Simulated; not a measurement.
# Lu4Ba3O9, r2SCAN: a self-consistent calculation at fixed positions

Program: an electronic-structure code (development build), plane waves with its own PAW datasets. The cell matches entry 2002320 of the Crystallography Open Database, at 1.010 times its volume per atom.

## Input

Lengths are in Å, energies in eV and positions fractional. Keys for the starting density, mixing and convergence are left out.

```yaml
crystal:
  lattice:
    - [3.025174, 5.239752, 0.0]
    - [-3.025174, 5.239752, 0.0]
    - [0.0, -3.493168, 8.278843]
  atoms:
    - { symbol: Lu, position: [0.4373, 0.4373, 0.3119] }
    - { symbol: Ba, position: [0.0, 0.0, 0.0] }
    - { symbol: Lu, position: [0.868, 0.868, 0.604] }
    - { symbol: Ba, position: [0.1747, 0.1747, 0.5241] }
    - { symbol: Lu, position: [0.7331, 0.7331, 0.1993] }
    - { symbol: Lu, position: [0.3178, 0.3178, 0.9534] }
    - { symbol: Ba, position: [0.5868, 0.5868, 0.7604] }
    - { symbol: O, position: [0.146, 0.032, 0.771] }
    - { symbol: O, position: [0.593, 0.146, 0.771] }
    - { symbol: O, position: [0.032, 0.593, 0.771] }
    - { symbol: O, position: [0.112, 0.592, 0.417] }
    - { symbol: O, position: [0.713, 0.112, 0.417] }
    - { symbol: O, position: [0.592, 0.713, 0.417] }
    - { symbol: O, position: [0.056, 0.476, 0.108] }
    - { symbol: O, position: [0.576, 0.056, 0.108] }
    - { symbol: O, position: [0.476, 0.576, 0.108] }
kpoints:
  mp_grid: { grid: [4, 4, 2], shift: [0.5, 0.5, 0.5] }
magnetization:
  spin_polarized: false
scf:
  occupations: { method: gaussian, width: 0.1139 }
  lower_state_search: "off"
hamiltonian:
  pseudopotentials: { kind: paw }
  xc: r2scan
basis:
  ecutwfc: 500
```

## Result

- Free energy: -82015.8816 eV per cell, -5125.9926 eV per atom (its zero depends on the PAW datasets)
- Energy extrapolated to zero smearing: -82015.8816 eV per cell
- Valence electrons: 184
- k-points at the start of the run: 16
- Spin: not polarised

Electrons near each atom are the smooth valence density's integral over a sphere (radii in Å: Lu 1.40, Ba 1.40, O 0.95). The spheres may overlap, only waves up to 11 Å⁻¹ are summed, and the values aren't ionic charges.

| Atom | Electrons |
|---|---|
| Lu 1 | 23.26 |
| Ba 2 | 7.44 |
| Lu 3 | 23.11 |
| Ba 4 | 7.39 |
| Lu 5 | 23.45 |
| Lu 6 | 23.30 |
| Ba 7 | 7.37 |
| O 8 | 5.71 |
| O 9 | 5.71 |
| O 10 | 5.71 |
| O 11 | 5.72 |
| O 12 | 5.72 |
| O 13 | 5.72 |
| O 14 | 5.80 |
| O 15 | 5.80 |
| O 16 | 5.80 |

Long-wave Fourier components of the smooth valence density, as its integral over the cell times exp(-iG·r), in electrons:

| h k l | d, Å | Re | Im |
|---|---|---|---|
| 0 0 1 | 8.279 | 3.64 | -15.6 |
| 0 1 0 | 5.127 | -15.2 | 9.12 |
| 1 0 0 | 5.127 | -15.2 | 9.12 |
| 1 1 -1 | 5.127 | -15.2 | -9.12 |
| 0 1 -1 | 4.828 | -22.8 | -49.7 |
| 1 0 -1 | 4.828 | -22.8 | -49.7 |
| 1 1 0 | 4.828 | -22.8 | 49.7 |
| 0 0 2 | 4.139 | -7.15 | -4.57 |
| 0 1 1 | 4.004 | -0.90 | 9.07 |
| 1 0 1 | 4.004 | -0.90 | 9.07 |
| 1 1 -2 | 4.004 | -0.90 | -9.07 |
| 0 1 -2 | 3.605 | -18.4 | 1.91 |
| 1 0 -2 | 3.605 | -18.4 | 1.91 |
| 1 1 1 | 3.605 | -18.4 | -1.91 |

This state isn't known to be the ground state.
